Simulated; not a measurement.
# RbIO3, r2SCAN: a self-consistent calculation at fixed positions

Program: an electronic-structure code (development build), plane waves with its own PAW datasets. The cell is strained, with displaced atoms. It was generated, and needn't be a real material.

## Input

Lengths are in Å, energies in eV and positions fractional. Keys for the starting density, mixing and convergence are left out.

```yaml
crystal:
  lattice:
    - [4.588183, -0.006787, -0.012197]
    - [-0.006787, 4.598588, -0.007737]
    - [-0.012197, -0.007737, 4.59015]
  atoms:
    - { symbol: Rb, position: [0.993176, 0.004845, 0.002226] }
    - { symbol: I, position: [0.492082, 0.50574, 0.489905] }
    - { symbol: O, position: [0.493686, 0.518994, 0.999028] }
    - { symbol: O, position: [0.016569, 0.487121, 0.48961] }
    - { symbol: O, position: [0.493061, 0.989863, 0.517433] }
kpoints:
  mp_grid: { grid: [4, 4, 4], shift: [0.5, 0.5, 0.5] }
magnetization:
  spin_polarized: false
scf:
  occupations: { method: fermi_dirac, width: 0.0148 }
  lower_state_search: "off"
hamiltonian:
  pseudopotentials: { kind: paw }
  xc: r2scan
basis:
  ecutwfc: 500
```

## Result

- Free energy: -12506.2469 eV per cell, -2501.2494 eV per atom (its zero depends on the PAW datasets)
- Energy extrapolated to zero smearing: -12506.2469 eV per cell
- Valence electrons: 44
- k-points at the start of the run: 32
- Spin: not polarised

Electrons near each atom are the smooth valence density's integral over a sphere (radii in Å: Rb 1.40, I 1.40, O 0.95). The spheres may overlap, only waves up to 11 Å⁻¹ are summed, and the values aren't ionic charges.

| Atom | Electrons |
|---|---|
| Rb 1 | 7.45 |
| I 2 | 14.64 |
| O 3 | 5.47 |
| O 4 | 5.48 |
| O 5 | 5.47 |

Long-wave Fourier components of the smooth valence density, as the integral over the cell of the density times exp(-iG·r), in electrons:

| h k l | d, Å | Re | Im |
|---|---|---|---|
| 0 1 0 | 4.599 | -11.9 | 0.82 |
| 0 0 1 | 4.590 | -11.9 | -0.62 |
| 1 0 0 | 4.588 | -12.0 | -1.38 |
| 0 1 -1 | 3.254 | 10.3 | -1.27 |
| 1 0 -1 | 3.254 | 10.3 | 1.46 |
| 1 -1 0 | 3.253 | 10.2 | 2.93 |
| 0 1 1 | 3.243 | 10.2 | 1.52 |
| 1 1 0 | 3.243 | 10.3 | -0.57 |
| 1 0 1 | 3.236 | 10.1 | 0.97 |
| 1 1 -1 | 2.656 | 6.70 | 0.70 |
| 1 -1 -1 | 2.656 | 6.61 | 0.08 |
| 1 -1 1 | 2.652 | 6.78 | -1.46 |
| 1 1 1 | 2.641 | 6.78 | -0.82 |
| 0 2 0 | 2.299 | 20.7 | -0.48 |

This state isn't known to be the ground state.
